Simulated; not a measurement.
# F6Rb2Bi, r2SCAN: a self-consistent calculation at fixed positions

Program: an electronic-structure code (development build), plane waves with its own PAW datasets. The cell is a known structure type with other elements put in, at an estimated volume. It was generated, and needn't be a real material.

## Input

Lengths are in Å, energies in eV and positions fractional. Keys for the starting density, mixing and convergence are left out.

```yaml
crystal:
  lattice:
    - [6.248527, 0.0, 0.0]
    - [-3.124264, 5.411387, 0.0]
    - [0.0, 0.0, 4.88927]
  atoms:
    - { symbol: F, position: [0.167, 0.833, 0.206] }
    - { symbol: F, position: [0.167, 0.334, 0.206] }
    - { symbol: F, position: [0.666, 0.833, 0.206] }
    - { symbol: F, position: [0.833, 0.167, 0.794] }
    - { symbol: F, position: [0.334, 0.167, 0.794] }
    - { symbol: F, position: [0.833, 0.666, 0.794] }
    - { symbol: Rb, position: [0.3333, 0.6667, 0.691] }
    - { symbol: Rb, position: [0.6667, 0.3333, 0.309] }
    - { symbol: Bi, position: [0.0, 0.0, 0.0] }
kpoints:
  mp_grid: { grid: [4, 4, 4], shift: [0.0, 0.0, 0.0] }
magnetization:
  spin_polarized: false
scf:
  occupations: { method: gaussian, width: 0.0276 }
  lower_state_search: "off"
hamiltonian:
  pseudopotentials: { kind: paw }
  xc: r2scan
basis:
  ecutwfc: 500
```

## Result

- Free energy: -23831.3886 eV per cell, -2647.9321 eV per atom (its zero depends on the PAW datasets)
- Energy extrapolated to zero smearing: -23831.3872 eV per cell
- Valence electrons: 75
- k-points at the start of the run: 24
- Spin: not polarised

Electrons near each atom are the smooth valence density's integral over a sphere (radii in Å: F 0.96, Rb 1.40, Bi 1.40). The spheres may overlap, only waves up to 11 Å⁻¹ are summed, and the values aren't ionic charges.

| Atom | Electrons |
|---|---|
| F 1 | 6.73 |
| F 2 | 6.73 |
| F 3 | 6.73 |
| F 4 | 6.73 |
| F 5 | 6.73 |
| F 6 | 6.73 |
| Rb 7 | 7.45 |
| Rb 8 | 7.45 |
| Bi 9 | 13.07 |

Long-wave Fourier components of the smooth valence density, as its integral over the cell times exp(-iG·r), in electrons:

| h k l | d, Å | Re | Im |
|---|---|---|---|
| 1 0 0 | 5.411 | 11.3 | 0.00 |
| 0 1 0 | 5.411 | 11.3 | 0.00 |
| 1 -1 0 | 5.411 | 11.3 | 0.00 |
| 0 0 1 | 4.889 | 17.1 | 0.00 |
| 0 1 1 | 3.628 | 14.4 | 0.00 |
| 0 1 -1 | 3.628 | 10.9 | 0.00 |
| 1 0 1 | 3.628 | 10.9 | 0.00 |
| 1 0 -1 | 3.628 | 14.4 | 0.00 |
| 1 -1 1 | 3.628 | 14.4 | 0.00 |
| 1 -1 -1 | 3.628 | 10.9 | 0.00 |
| 1 1 0 | 3.124 | 5.56 | 0.00 |
| 2 -1 0 | 3.124 | 5.56 | 0.00 |
| 1 -2 0 | 3.124 | 5.56 | 0.00 |
| 2 0 0 | 2.706 | -12.2 | 0.00 |

This state isn't known to be the ground state.
